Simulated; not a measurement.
# Ce4Ni2InGe4, PBE: a self-consistent calculation at fixed positions

Program: an electronic-structure code (development build), plane waves with its own PAW datasets. The cell is a known structure type with other elements put in, then strained and with its atoms displaced. It was generated, and needn't be a real material.

## Input

Lengths are in Å, energies in eV and positions fractional. Keys for the starting density, mixing and convergence are left out.

```yaml
crystal:
  lattice:
    - [0.003645, 4.208342, 0.001511]
    - [7.782316, -2.097473, -0.00348]
    - [2.138945, -0.000574, -6.746859]
  atoms:
    - { symbol: Ce, position: [0.356181, 0.678517, 0.941587] }
    - { symbol: Ce, position: [0.651121, 0.30455, 0.053802] }
    - { symbol: Ce, position: [0.604711, 0.181865, 0.615523] }
    - { symbol: Ce, position: [0.403399, 0.808511, 0.374269] }
    - { symbol: Ni, position: [0.206232, 0.426776, 0.376745] }
    - { symbol: Ni, position: [0.773889, 0.561374, 0.624154] }
    - { symbol: In, position: [0.015149, 0.011052, 0.9885] }
    - { symbol: Ge, position: [0.064276, 0.144481, 0.334499] }
    - { symbol: Ge, position: [0.929479, 0.865703, 0.63646] }
    - { symbol: Ge, position: [0.222946, 0.423307, 0.727565] }
    - { symbol: Ge, position: [0.783913, 0.585472, 0.286124] }
kpoints:
  mp_grid: { grid: [5, 3, 3], shift: [0.0, 0.0, 0.5] }
magnetization:
  spin_polarized: false
scf:
  occupations: { method: fermi_dirac }
  lower_state_search: "off"
hamiltonian:
  pseudopotentials: { kind: paw }
  xc: pbe
basis:
  ecutwfc: 420
```

## Result

- Free energy: -60766.7587 eV per cell, -5524.2508 eV per atom (its zero depends on the PAW datasets)
- Energy extrapolated to zero smearing: -60766.4079 eV per cell
- Valence electrons: 153
- k-points at the start of the run: 23
- Spin: not polarised

Electrons near each atom are the smooth valence density's integral over a sphere (radii in Å: Ce 1.40, Ni 1.38, In 1.40, Ge 1.40). The spheres may overlap, only waves up to 11 Å⁻¹ are summed, and the values aren't ionic charges.

| Atom | Electrons |
|---|---|
| Ce 1 | 9.41 |
| Ce 2 | 9.44 |
| Ce 3 | 9.45 |
| Ce 4 | 9.45 |
| Ni 5 | 17.93 |
| Ni 6 | 17.98 |
| In 7 | 11.54 |
| Ge 8 | 13.27 |
| Ge 9 | 13.20 |
| Ge 10 | 13.30 |
| Ge 11 | 13.28 |

Long-wave Fourier components of the smooth valence density, as its integral over the cell times exp(-iG·r), in electrons:

| h k l | d, Å | Re | Im |
|---|---|---|---|
| 0 1 0 | 7.419 | -25.6 | -2.07 |
| 0 0 1 | 6.746 | -28.2 | -0.46 |
| 0 1 1 | 5.971 | 8.12 | -2.64 |
| 0 1 -1 | 4.376 | 23.3 | -1.07 |
| 1 0 0 | 4.051 | 21.2 | 0.30 |
| 1 -1 0 | 4.047 | 24.3 | 2.21 |
| 0 2 1 | 3.767 | -17.4 | 1.66 |
| 0 2 0 | 3.710 | 18.6 | -1.62 |
| 1 0 1 | 3.606 | -15.6 | -4.97 |
| 1 -1 -1 | 3.605 | -14.8 | 0.02 |
| 0 1 2 | 3.495 | 23.9 | -0.73 |
| 0 0 2 | 3.373 | -8.17 | 1.95 |
| 1 0 -1 | 3.354 | 0.46 | -0.82 |
| 1 -1 1 | 3.349 | 2.05 | 1.26 |

This state isn't known to be the ground state.
